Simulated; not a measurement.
# O6Li4Si2, r2SCAN: a self-consistent calculation at fixed positions

Program: an electronic-structure code (development build), plane waves with its own PAW datasets. The cell is strained, with displaced atoms. It was generated, and needn't be a real material.

## Input

Lengths are in Å, energies in eV and positions fractional. Keys for the starting density, mixing and convergence are left out.

```yaml
crystal:
  lattice:
    - [-0.003301, 5.456798, -0.014267]
    - [4.692542, -2.731263, -0.017653]
    - [0.02476, 0.012363, -4.718324]
  atoms:
    - { symbol: O, position: [0.44743, 0.25708, 0.563377] }
    - { symbol: O, position: [0.530246, 0.714898, 0.061141] }
    - { symbol: O, position: [0.18304, 0.727346, 0.560728] }
    - { symbol: O, position: [0.81172, 0.277725, 0.050938] }
    - { symbol: O, position: [0.109255, 0.000955, 0.143066] }
    - { symbol: O, position: [0.903964, 0.999369, 0.643975] }
    - { symbol: Li, position: [0.490421, 0.323525, 0.000835] }
    - { symbol: Li, position: [0.52281, 0.6913, 0.49652] }
    - { symbol: Li, position: [0.141712, 0.673431, 0.001595] }
    - { symbol: Li, position: [0.847395, 0.32621, 0.502459] }
    - { symbol: Si, position: [0.173568, 0.010763, 0.453895] }
    - { symbol: Si, position: [0.848529, 0.997604, 0.974087] }
kpoints:
  mp_grid: { grid: [4, 4, 4], shift: [0.5, 0.0, 0.5] }
magnetization:
  spin_polarized: false
scf:
  occupations: { method: fermi_dirac }
  lower_state_search: "off"
hamiltonian:
  pseudopotentials: { kind: paw }
  xc: r2scan
basis:
  ecutwfc: 500
```

## Result

- Free energy: -5525.2757 eV per cell, -460.4396 eV per atom (its zero depends on the PAW datasets)
- Energy extrapolated to zero smearing: -5525.2757 eV per cell
- Valence electrons: 56
- k-points at the start of the run: 32
- Spin: not polarised

Electrons near each atom are the smooth valence density's integral over a sphere (radii in Å: O 0.95, Li 1.40, Si 1.40). The spheres may overlap, only waves up to 11 Å⁻¹ are summed, and the values aren't ionic charges.

| Atom | Electrons |
|---|---|
| O 1 | 5.94 |
| O 2 | 5.80 |
| O 3 | 5.85 |
| O 4 | 5.82 |
| O 5 | 6.14 |
| O 6 | 6.05 |
| Li 7 | 3.41 |
| Li 8 | 3.22 |
| Li 9 | 3.32 |
| Li 10 | 3.18 |
| Si 11 | 8.22 |
| Si 12 | 7.08 |

Long-wave Fourier components of the smooth valence density, as the integral over the cell of the density times exp(-iG·r), in electrons:

| h k l | d, Å | Re | Im |
|---|---|---|---|
| 1 -1 0 | 4.719 | 2.14 | -1.01 |
| 0 0 1 | 4.718 | 0.16 | 0.15 |
| 1 0 0 | 4.714 | 2.61 | -0.93 |
| 0 1 0 | 4.691 | 7.76 | -0.11 |
| 1 0 1 | 3.351 | -1.13 | 6.13 |
| 0 1 1 | 3.344 | -0.71 | 0.05 |
| 1 -1 -1 | 3.338 | 0.61 | 5.15 |
| 1 -1 1 | 3.335 | -0.63 | 4.79 |
| 1 0 -1 | 3.319 | 0.74 | 5.26 |
| 0 1 -1 | 3.309 | -1.47 | -0.44 |
| 2 -1 0 | 2.728 | -13.4 | -0.75 |
| 1 -2 0 | 2.715 | 17.5 | -0.96 |
| 1 1 0 | 2.712 | 16.2 | -0.56 |
| 2 -1 1 | 2.367 | -10.0 | -9.87 |

This state isn't known to be the ground state.
